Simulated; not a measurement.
# TlClO4, PBE: a self-consistent calculation at fixed positions

Program: an electronic-structure code (development build), plane waves with its own PAW datasets. The cell is disordered. It was generated, and needn't be a real material.

## Input

Lengths are in Å, energies in eV and positions fractional. Keys for the starting density, mixing and convergence are left out.

```yaml
crystal:
  lattice:
    - [5.402526, -0.393866, 0.443587]
    - [-0.253997, 4.829099, 0.199382]
    - [0.367698, -0.353366, 4.875351]
  atoms:
    - { symbol: Tl, position: [0.407302, 0.065771, 0.66943] }
    - { symbol: Cl, position: [0.850627, 0.086222, 0.0655] }
    - { symbol: O, position: [0.163058, 0.563036, 0.011937] }
    - { symbol: O, position: [0.954712, 0.308022, 0.547408] }
    - { symbol: O, position: [0.715634, 0.562475, 0.899161] }
    - { symbol: O, position: [0.726533, 0.637668, 0.386268] }
kpoints:
  mp_grid: { grid: [4, 4, 4], shift: [0.5, 0.0, 0.0] }
magnetization:
  spin_polarized: false
scf:
  occupations: { method: fermi_dirac }
  lower_state_search: "off"
hamiltonian:
  pseudopotentials: { kind: paw }
  xc: pbe
basis:
  ecutwfc: 420
```

## Result

- Free energy: -14773.7816 eV per cell, -2462.2969 eV per atom (its zero depends on the PAW datasets)
- Energy extrapolated to zero smearing: -14773.6025 eV per cell
- Valence electrons: 44
- k-points at the start of the run: 32
- Spin: not polarised

Electrons near each atom are the smooth valence density's integral over a sphere (radii in Å: Tl 1.40, Cl 1.28, O 0.95). The spheres may overlap, only waves up to 11 Å⁻¹ are summed, and the values aren't ionic charges.

| Atom | Electrons |
|---|---|
| Tl 1 | 11.00 |
| Cl 2 | 5.81 |
| O 3 | 5.11 |
| O 4 | 5.10 |
| O 5 | 5.08 |
| O 6 | 5.09 |

Long-wave Fourier components of the smooth valence density, as its integral over the cell times exp(-iG·r), in electrons:

| h k l | d, Å | Re | Im |
|---|---|---|---|
| 1 0 0 | 5.327 | 0.85 | 6.33 |
| 0 0 1 | 4.837 | 0.55 | 7.25 |
| 0 1 0 | 4.804 | -1.73 | -3.40 |
| 1 0 1 | 3.901 | 8.88 | -6.03 |
| 1 -1 0 | 3.795 | -4.15 | -2.47 |
| 0 1 -1 | 3.436 | -8.77 | 0.10 |
| 0 1 1 | 3.382 | 0.36 | 8.43 |
| 1 1 0 | 3.376 | -8.77 | -7.60 |
| 1 0 -1 | 3.329 | -1.51 | 5.40 |
| 1 -1 1 | 3.186 | 6.98 | -0.75 |
| 1 1 1 | 2.892 | 10.5 | 3.16 |
| 1 -1 -1 | 2.820 | -5.42 | 8.13 |
| 2 0 0 | 2.664 | -4.16 | 3.94 |
| 1 1 -1 | 2.660 | 3.27 | 13.2 |

This state isn't known to be the ground state.
